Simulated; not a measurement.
# Li2CuO2, PBE +U with spin-orbit coupling: a self-consistent calculation at fixed positions

Program: an electronic-structure code (development build), plane waves with its own PAW datasets. The cell is strained, with displaced atoms. It was generated, and needn't be a real material.

## Input

Lengths are in Å, energies in eV and positions fractional. Keys for the starting density, mixing and convergence are left out.

```yaml
crystal:
  lattice:
    - [-0.077712, 2.850318, 0.013787]
    - [3.554191, -0.099292, -0.018669]
    - [1.762193, 1.352913, -4.924661]
  atoms:
    - { symbol: Li, position: [0.363773, 0.789486, 0.384439] }
    - { symbol: Li, position: [0.641133, 0.181184, 0.597929] }
    - { symbol: Cu, position: [0.105903, 0.530512, 0.976095], spin: 1, spin_axis: [-0.91441, 0.21509, 0.34292] }
    - { symbol: O, position: [0.44089, 0.357503, 0.287007] }
    - { symbol: O, position: [0.625496, 0.606028, 0.73029] }
kpoints:
  mp_grid: { grid: [7, 5, 4], shift: [0.0, 0.0, 0.0] }
magnetization:
  noncollinear: true
  spin_orbit: true
scf:
  occupations: { method: fermi_dirac }
hamiltonian:
  pseudopotentials: { kind: paw_fr }
  xc: pbe
  hubbard:
    projectors: all-electron-ortho-atomic
    sites: [{ species: Cu, l: d, u_eff: 2.6 }]
basis:
  ecutwfc: 420
```

## Result

- Free energy: -8170.3857 eV per cell, -1634.0771 eV per atom (its zero depends on the PAW datasets)
- Energy extrapolated to zero smearing: -8170.3823 eV per cell
- Valence electrons: 37
- k-points at the start of the run: 140
- Spin: spinor wavefunctions
- Total spin moment of the cell: about (-0.1, 0.5, 0.8) μB

Electrons near each atom are the smooth valence density's integral over a sphere (radii in Å: Li 1.40, Cu 1.40, O 0.95). The spheres may overlap, only waves up to 11 Å⁻¹ are summed, and the values aren't ionic charges. The spin moments are the program's own, under a smooth weight round each atom that overlaps its neighbours', so an atom can show some of a neighbour's spin and they needn't add up to the total.

| Atom | Electrons | Spin moment (x, y, z), μB |
|---|---|---|
| Li 1 | 3.84 | -0.01, 0.02, 0.03 |
| Li 2 | 4.01 | -0.01, 0.03, 0.04 |
| Cu 3 | 19.31 | -0.09, 0.32, 0.47 |
| O 4 | 5.68 | -0.03, 0.12, 0.18 |
| O 5 | 5.79 | -0.04, 0.15, 0.23 |

Eigenvalues of the Hubbard occupation matrices (spin and orbital together):

- Cu 3 3d: 0.49 0.96 0.97 0.99 0.99 1.00 1.00 1.00 1.00 1.00

Long-wave Fourier components of the smooth valence density, as its integral over the cell times exp(-iG·r), in electrons:

| h k l | d, Å | Re | Im |
|---|---|---|---|
| 0 0 1 | 4.922 | 11.0 | 2.39 |
| 0 1 1 | 3.350 | -19.3 | 0.51 |
| 0 1 0 | 3.329 | -20.3 | 2.18 |
| 1 0 0 | 2.741 | 1.55 | -7.05 |
| 1 0 1 | 2.728 | 8.96 | -5.95 |
| 0 0 2 | 2.461 | 6.08 | 4.78 |
| 0 1 2 | 2.421 | -8.66 | -1.95 |
| 0 1 -1 | 2.398 | -8.82 | 5.25 |
| 1 -1 0 | 2.283 | -7.54 | 3.82 |
| 1 1 1 | 2.164 | -5.99 | 6.54 |
| 1 0 -1 | 2.160 | 16.0 | -9.73 |
| 1 0 2 | 2.141 | 19.2 | -6.13 |
| 1 -1 -1 | 2.082 | -7.86 | 6.56 |
| 1 -1 1 | 2.061 | -10.3 | 4.42 |

This state isn't known to be the ground state.
